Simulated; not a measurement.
# BeSi4, PBE: a self-consistent calculation at fixed positions

Program: an electronic-structure code (development build), plane waves with its own PAW datasets. The cell is a known structure type with other elements put in, at an estimated volume. It was generated, and needn't be a real material.

## Input

Lengths are in Å, energies in eV and positions fractional. Keys for the starting density, mixing and convergence are left out.

```yaml
crystal:
  lattice:
    - [0.0, 0.0, 3.580701]
    - [2.960248, -3.419977, 1.790351]
    - [2.960248, 3.419977, -1.790351]
  atoms:
    - { symbol: Be, position: [0.0, 0.0, 0.0] }
    - { symbol: Si, position: [0.3441, 0.8492, 0.5374] }
    - { symbol: Si, position: [0.6559, 0.1508, 0.4626] }
    - { symbol: Si, position: [0.6559, 0.5374, 0.8492] }
    - { symbol: Si, position: [0.3441, 0.4626, 0.1508] }
kpoints:
  mp_grid: { grid: [6, 4, 4], shift: [0.0, 0.5, 0.5] }
magnetization:
  spin_polarized: false
scf:
  occupations: { method: fermi_dirac }
  lower_state_search: "off"
hamiltonian:
  pseudopotentials: { kind: paw }
  xc: pbe
basis:
  ecutwfc: 420
```

## Result

- Free energy: -2632.4246 eV per cell, -526.4849 eV per atom (its zero depends on the PAW datasets)
- Energy extrapolated to zero smearing: -2632.3873 eV per cell
- Valence electrons: 18
- k-points at the start of the run: 32
- Spin: not polarised

Electrons near each atom are the smooth valence density's integral over a sphere (radii in Å: Be 1.31, Si 1.40). The spheres may overlap, only waves up to 11 Å⁻¹ are summed, and the values aren't ionic charges.

| Atom | Electrons |
|---|---|
| Be 1 | 1.62 |
| Si 2 | 3.94 |
| Si 3 | 3.94 |
| Si 4 | 3.94 |
| Si 5 | 3.94 |

Long-wave Fourier components of the smooth valence density, as its integral over the cell times exp(-iG·r), in electrons:

| h k l | d, Å | Re | Im |
|---|---|---|---|
| 0 0 1 | 4.476 | -0.71 | 0.00 |
| 0 1 0 | 4.476 | -0.71 | 0.00 |
| 0 1 -1 | 3.420 | -1.64 | 0.00 |
| 1 0 0 | 3.172 | -2.33 | 0.00 |
| 1 1 -1 | 3.172 | -2.31 | 0.00 |
| 1 1 0 | 3.064 | 2.24 | 0.00 |
| 1 0 -1 | 3.064 | 2.24 | 0.00 |
| 0 1 1 | 2.960 | -2.72 | 0.00 |
| 1 0 1 | 2.282 | -0.06 | 0.00 |
| 1 1 -2 | 2.282 | -0.06 | 0.00 |
| 1 -1 0 | 2.282 | -0.06 | 0.00 |
| 1 2 -1 | 2.282 | -0.06 | 0.00 |
| 0 0 2 | 2.238 | 0.36 | 0.00 |
| 0 2 0 | 2.238 | 0.36 | 0.00 |

This state isn't known to be the ground state.
